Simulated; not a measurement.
# Cs2Ag2Sb4, PBE: a self-consistent calculation at fixed positions

Program: an electronic-structure code (development build), plane waves with its own PAW datasets. The cell is a known structure type with other elements put in, at an estimated volume. It was generated, and needn't be a real material.

## Input

Lengths are in Å, energies in eV and positions fractional. Keys for the starting density, mixing and convergence are left out.

```yaml
crystal:
  lattice:
    - [0.0, 4.467606, 0.0]
    - [9.712823, -2.233803, 0.0]
    - [0.0, 0.0, -5.806901]
  atoms:
    - { symbol: Cs, position: [0.583, 0.166, 0.75] }
    - { symbol: Cs, position: [0.417, 0.834, 0.25] }
    - { symbol: Ag, position: [0.2, 0.4, 0.25] }
    - { symbol: Ag, position: [0.8, 0.6, 0.75] }
    - { symbol: Sb, position: [0.929, 0.858, 0.75] }
    - { symbol: Sb, position: [0.071, 0.142, 0.25] }
    - { symbol: Sb, position: [0.22, 0.44, 0.75] }
    - { symbol: Sb, position: [0.78, 0.56, 0.25] }
kpoints:
  mp_grid: { grid: [4, 2, 3], shift: [0.5, 0.5, 0.0] }
magnetization:
  spin_polarized: false
scf:
  occupations: { method: fermi_dirac, width: 0.0572 }
  lower_state_search: "off"
hamiltonian:
  pseudopotentials: { kind: paw }
  xc: pbe
basis:
  ecutwfc: 420
```

## Result

- Free energy: -52459.1394 eV per cell, -6557.3924 eV per atom (its zero depends on the PAW datasets)
- Energy extrapolated to zero smearing: -52459.1099 eV per cell
- Valence electrons: 116
- k-points at the start of the run: 8
- Spin: not polarised

Electrons near each atom are the smooth valence density's integral over a sphere (radii in Å: Cs 1.40, Ag 1.40, Sb 1.40). The spheres may overlap, only waves up to 11 Å⁻¹ are summed, and the values aren't ionic charges.

| Atom | Electrons |
|---|---|
| Cs 1 | 6.73 |
| Cs 2 | 6.73 |
| Ag 3 | 18.22 |
| Ag 4 | 18.22 |
| Sb 5 | 13.06 |
| Sb 6 | 13.06 |
| Sb 7 | 13.05 |
| Sb 8 | 13.05 |

Long-wave Fourier components of the smooth valence density, as its integral over the cell times exp(-iG·r), in electrons:

| h k l | d, Å | Re | Im |
|---|---|---|---|
| 0 1 0 | 9.713 | -29.9 | 0.00 |
| 0 1 1 | 4.984 | -18.9 | 0.00 |
| 0 1 -1 | 4.984 | 18.9 | 0.00 |
| 0 2 0 | 4.856 | 16.5 | 0.00 |
| 1 0 0 | 4.354 | 25.4 | 0.00 |
| 1 -1 0 | 4.354 | 25.3 | 0.00 |
| 0 2 1 | 3.725 | 0.30 | 0.00 |
| 0 2 -1 | 3.725 | -0.30 | 0.00 |
| 1 1 0 | 3.677 | -29.4 | 0.00 |
| 1 -2 0 | 3.677 | -29.4 | 0.00 |
| 1 0 1 | 3.483 | -19.3 | 0.00 |
| 1 0 -1 | 3.483 | 19.3 | 0.00 |
| 1 -1 1 | 3.483 | 19.3 | 0.00 |
| 1 -1 -1 | 3.483 | -19.3 | 0.00 |

This state isn't known to be the ground state.
